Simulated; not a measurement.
# Si8Li4Ca4, revPBE: a self-consistent calculation at fixed positions

Program: an electronic-structure code (development build), plane waves with its own PAW datasets. The cell is strained, with displaced atoms. It was generated, and needn't be a real material.

## Input

Lengths are in Å, energies in eV and positions fractional. Keys for the starting density, mixing and convergence are left out.

```yaml
crystal:
  lattice:
    - [7.617177, -0.078427, 0.046127]
    - [-0.037346, 3.560619, -0.022474]
    - [0.061791, -0.063222, 10.568873]
  atoms:
    - { symbol: Si, position: [0.253256, 0.23352, 0.423756] }
    - { symbol: Si, position: [0.268465, 0.800098, 0.919247] }
    - { symbol: Si, position: [0.741954, 0.211451, 0.054955] }
    - { symbol: Si, position: [0.780011, 0.791227, 0.569422] }
    - { symbol: Li, position: [0.986209, 0.222326, 0.616927] }
    - { symbol: Li, position: [0.51118, 0.762967, 0.11968] }
    - { symbol: Li, position: [0.503586, 0.248562, 0.879402] }
    - { symbol: Li, position: [0.034039, 0.707384, 0.376582] }
    - { symbol: Si, position: [0.670877, 0.22545, 0.66856] }
    - { symbol: Si, position: [0.836701, 0.723672, 0.169751] }
    - { symbol: Si, position: [0.160626, 0.256373, 0.843328] }
    - { symbol: Si, position: [0.330325, 0.73293, 0.350654] }
    - { symbol: Ca, position: [0.128993, 0.263474, 0.133095] }
    - { symbol: Ca, position: [0.343672, 0.688267, 0.627807] }
    - { symbol: Ca, position: [0.642836, 0.289556, 0.361241] }
    - { symbol: Ca, position: [0.850912, 0.737509, 0.860334] }
kpoints:
  mp_grid: { grid: [3, 5, 2], shift: [0.0, 0.5, 0.0] }
magnetization:
  spin_polarized: false
scf:
  occupations: { method: gaussian, width: 0.0127 }
  lower_state_search: "off"
hamiltonian:
  pseudopotentials: { kind: paw }
  xc: revpbe
basis:
  ecutwfc: 420
```

## Result

- Free energy: -13206.6995 eV per cell, -825.4187 eV per atom (its zero depends on the PAW datasets)
- Energy extrapolated to zero smearing: -13206.6992 eV per cell
- Valence electrons: 84
- k-points at the start of the run: 16
- Spin: not polarised

Electrons near each atom are the smooth valence density's integral over a sphere (radii in Å: Si 1.40, Li 1.40, Ca 1.40). The spheres may overlap, only waves up to 11 Å⁻¹ are summed, and the values aren't ionic charges.

| Atom | Electrons |
|---|---|
| Si 1 | 4.05 |
| Si 2 | 3.80 |
| Si 3 | 3.61 |
| Si 4 | 3.70 |
| Li 5 | 3.08 |
| Li 6 | 2.88 |
| Li 7 | 2.98 |
| Li 8 | 3.09 |
| Si 9 | 3.70 |
| Si 10 | 3.61 |
| Si 11 | 3.82 |
| Si 12 | 4.05 |
| Ca 13 | 8.55 |
| Ca 14 | 8.56 |
| Ca 15 | 8.55 |
| Ca 16 | 8.60 |

Long-wave Fourier components of the smooth valence density, as its integral over the cell times exp(-iG·r), in electrons:

| h k l | d, Å | Re | Im |
|---|---|---|---|
| 0 0 1 | 10.568 | -0.36 | 0.24 |
| 1 0 0 | 7.615 | 1.17 | 0.22 |
| 1 0 1 | 6.213 | 8.25 | 1.79 |
| 1 0 -1 | 6.144 | 8.91 | 1.41 |
| 0 0 2 | 5.284 | -1.15 | 1.00 |
| 1 0 2 | 4.365 | -8.46 | -3.12 |
| 1 0 -2 | 4.318 | 7.42 | 0.40 |
| 2 0 0 | 3.808 | -9.03 | -0.52 |
| 2 0 1 | 3.596 | -13.7 | -3.09 |
| 2 0 -1 | 3.569 | 16.7 | 0.87 |
| 0 1 0 | 3.560 | -3.70 | -0.40 |
| 0 0 3 | 3.523 | -0.23 | 0.52 |
| 0 1 -1 | 3.386 | 12.0 | -1.39 |
| 0 1 1 | 3.361 | -7.35 | 0.14 |

This state isn't known to be the ground state.
